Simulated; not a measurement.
# Ru2B2Rh, HSE06: a self-consistent calculation at fixed positions

Program: an electronic-structure code (development build), plane waves with its own PAW datasets. The cell is a known structure type with other elements put in, then strained and with its atoms displaced. It was generated, and needn't be a real material.

## Input

Lengths are in Å, energies in eV and positions fractional. Keys for the starting density, mixing and convergence are left out.

```yaml
crystal:
  lattice:
    - [-0.00059, 3.277271, 0.00156]
    - [3.280985, -0.00059, -0.000301]
    - [1.6406, 1.636256, -4.381458]
  atoms:
    - { symbol: Ru, position: [0.745541, 0.265362, 0.49403] }
    - { symbol: Ru, position: [0.253606, 0.765782, 0.490791] }
    - { symbol: B, position: [0.371035, 0.371217, 0.258047] }
    - { symbol: B, position: [0.621856, 0.63179, 0.755733] }
    - { symbol: Rh, position: [0.001584, 0.003201, 0.999513] }
kpoints:
  mp_grid: { grid: [4, 4, 3], shift: [0, 0, 0] }
magnetization:
  spin_polarized: false
scf:
  occupations: { method: fermi_dirac, width: 0.0106 }
hamiltonian:
  pseudopotentials: { kind: paw }
  xc: hse06
basis:
  ecutwfc: 420
```

## Result

The hybrid ran on the mesh above. Its free energy and density were then corrected to a 6×6×4 mesh, by adding the change that a PBE run showed between the two meshes.

- Free energy: -18472.2975 eV per cell, -3694.4595 eV per atom (its zero depends on the PAW datasets)
- Valence electrons: 55
- k-points at the start of the run: 26
- Spin: not polarised

Electrons near each atom are the smooth valence density's integral over a sphere (radii in Å: Ru 1.40, B 1.15, Rh 1.40). The spheres may overlap, only waves up to 11 Å⁻¹ are summed, and the values aren't ionic charges.

| Atom | Electrons |
|---|---|
| Ru 1 | 17.02 |
| Ru 2 | 17.02 |
| B 3 | 4.01 |
| B 4 | 3.64 |
| Rh 5 | 16.48 |

Long-wave Fourier components of the smooth valence density, as its integral over the cell times exp(-iG·r), in electrons:

| h k l | d, Å | Re | Im |
|---|---|---|---|
| 0 0 1 | 4.382 | -11.5 | -1.16 |
| 0 1 1 | 3.073 | 9.05 | -0.08 |
| 0 1 0 | 3.072 | 9.03 | -0.21 |
| 1 0 0 | 3.071 | 8.42 | -0.17 |
| 1 0 1 | 3.069 | 9.23 | -0.01 |
| 1 -1 0 | 2.319 | -4.55 | -1.33 |
| 1 1 1 | 2.318 | -4.62 | 0.42 |
| 0 0 2 | 2.191 | 19.4 | 1.46 |
| 0 1 2 | 2.182 | 8.52 | -0.19 |
| 1 0 -1 | 2.182 | 9.28 | -0.07 |
| 0 1 -1 | 2.182 | 8.67 | -0.13 |
| 1 0 2 | 2.180 | 8.72 | -0.10 |
| 1 -1 -1 | 2.050 | 18.8 | 0.70 |
| 1 1 0 | 2.050 | 18.7 | -1.32 |

This state isn't known to be the ground state.
